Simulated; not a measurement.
# Cl8S8Hg12, a composed functional: a self-consistent calculation at fixed positions

Program: an electronic-structure code (development build), plane waves with its own PAW datasets. The cell is a slab in vacuum. It was generated, and needn't be a real material.

## Input

Lengths are in Å, energies in eV and positions fractional. Keys for the starting density, mixing and convergence are left out.

```yaml
crystal:
  lattice:
    - [7.732931, 0.0, 0.0]
    - [2.527361, -7.227764, 0.0]
    - [0.0, 0.0, 28.55942065]
  atoms:
    - { symbol: Cl, position: [0.551749, 0.442271, 0.47461906] }
    - { symbol: Cl, position: [0.047497, 0.902227, 0.70032263] }
    - { symbol: Cl, position: [0.858407, 0.63796, 0.37146984] }
    - { symbol: Cl, position: [0.332266, 0.09519, 0.5865218] }
    - { symbol: Cl, position: [0.296117, 0.158438, 0.34919629] }
    - { symbol: Cl, position: [0.75728, 0.657481, 0.57806561] }
    - { symbol: Cl, position: [0.09582, 0.855126, 0.4565668] }
    - { symbol: Cl, position: [0.571958, 0.365918, 0.67757371] }
    - { symbol: S, position: [0.531872, 0.945995, 0.46779175] }
    - { symbol: S, position: [0.064316, 0.430025, 0.69370404] }
    - { symbol: S, position: [0.070898, 0.377252, 0.47206159] }
    - { symbol: S, position: [0.548348, 0.882247, 0.69661421] }
    - { symbol: S, position: [0.796821, 0.160015, 0.36348561] }
    - { symbol: S, position: [0.271809, 0.61973, 0.58114446] }
    - { symbol: S, position: [0.351902, 0.62338, 0.34606206] }
    - { symbol: S, position: [0.817676, 0.150914, 0.57569811] }
    - { symbol: Hg, position: [0.896209, 0.348645, 0.29762509] }
    - { symbol: Hg, position: [0.402614, 0.797028, 0.52345474] }
    - { symbol: Hg, position: [0.232017, 0.461201, 0.41157841] }
    - { symbol: Hg, position: [0.733245, 0.956235, 0.63472535] }
    - { symbol: Hg, position: [0.445734, 0.803159, 0.39935671] }
    - { symbol: Hg, position: [0.933429, 0.274604, 0.62466158] }
    - { symbol: Hg, position: [0.940081, 0.237823, 0.42427122] }
    - { symbol: Hg, position: [0.400943, 0.736329, 0.63714908] }
    - { symbol: Hg, position: [0.845207, 0.670096, 0.47322617] }
    - { symbol: Hg, position: [0.367105, 0.139225, 0.70237492] }
    - { symbol: Hg, position: [0.042241, 0.891079, 0.344463] }
    - { symbol: Hg, position: [0.521777, 0.389119, 0.5635795] }
kpoints:
  mp_grid: { grid: [3, 3, 1], shift: [0.0, 0.0, 0.0] }
magnetization:
  spin_polarized: false
scf:
  occupations: { method: fermi_dirac }
  lower_state_search: "off"
hamiltonian:
  pseudopotentials: { kind: paw }
  xc: { exchange: r2scan, correlation: pbe }
efield:
  axis: 3
  dipole_correction: true
  amplitude: -0.196
basis:
  ecutwfc: 500
```

## Result

- Free energy: -181834.8778 eV per cell, -6494.1028 eV per atom (its zero depends on the PAW datasets)
- Energy extrapolated to zero smearing: -181834.7239 eV per cell
- Valence electrons: 344
- k-points at the start of the run: 5
- Spin: not polarised

Electrons near each atom are the smooth valence density's integral over a sphere (radii in Å: Cl 1.28, S 1.32, Hg 1.40). The spheres may overlap, only waves up to 11 Å⁻¹ are summed, and the values aren't ionic charges.

| Atom | Electrons |
|---|---|
| Cl 1 | 6.25 |
| Cl 2 | 6.12 |
| Cl 3 | 6.23 |
| Cl 4 | 6.22 |
| Cl 5 | 6.19 |
| Cl 6 | 6.22 |
| Cl 7 | 6.24 |
| Cl 8 | 6.21 |
| S 9 | 5.34 |
| S 10 | 4.99 |
| S 11 | 5.68 |
| S 12 | 5.85 |
| S 13 | 5.46 |
| S 14 | 5.66 |
| S 15 | 5.32 |
| S 16 | 5.79 |
| Hg 17 | 18.41 |
| Hg 18 | 18.56 |
| Hg 19 | 18.54 |
| Hg 20 | 18.50 |
| Hg 21 | 18.61 |
| Hg 22 | 18.77 |
| Hg 23 | 18.87 |
| Hg 24 | 18.65 |
| Hg 25 | 18.51 |
| Hg 26 | 18.85 |
| Hg 27 | 18.52 |
| Hg 28 | 18.75 |

Long-wave Fourier components of the smooth valence density, as its integral over the cell times exp(-iG·r), in electrons:

| h k l | d, Å | Re | Im |
|---|---|---|---|
| 0 0 1 | 28.559 | -244 | 15.0 |
| 0 0 2 | 14.280 | 44.0 | -5.00 |
| 0 0 3 | 9.520 | 79.3 | -19.9 |
| 1 0 0 | 7.300 | -2.97 | -5.07 |
| 0 1 0 | 7.228 | -0.73 | 4.97 |
| 0 0 4 | 7.140 | -68.0 | 30.9 |
| 1 0 1 | 7.072 | 8.80 | -49.1 |
| 1 0 -1 | 7.072 | 9.24 | 52.2 |
| 0 1 1 | 7.007 | 16.7 | 6.08 |
| 0 1 -1 | 7.007 | 3.58 | -39.7 |
| 1 0 2 | 6.500 | -1.56 | 57.7 |
| 1 0 -2 | 6.500 | -36.2 | -49.0 |
| 0 1 2 | 6.449 | -39.0 | 15.9 |
| 0 1 -2 | 6.449 | -16.0 | 48.4 |

This state isn't known to be the ground state.
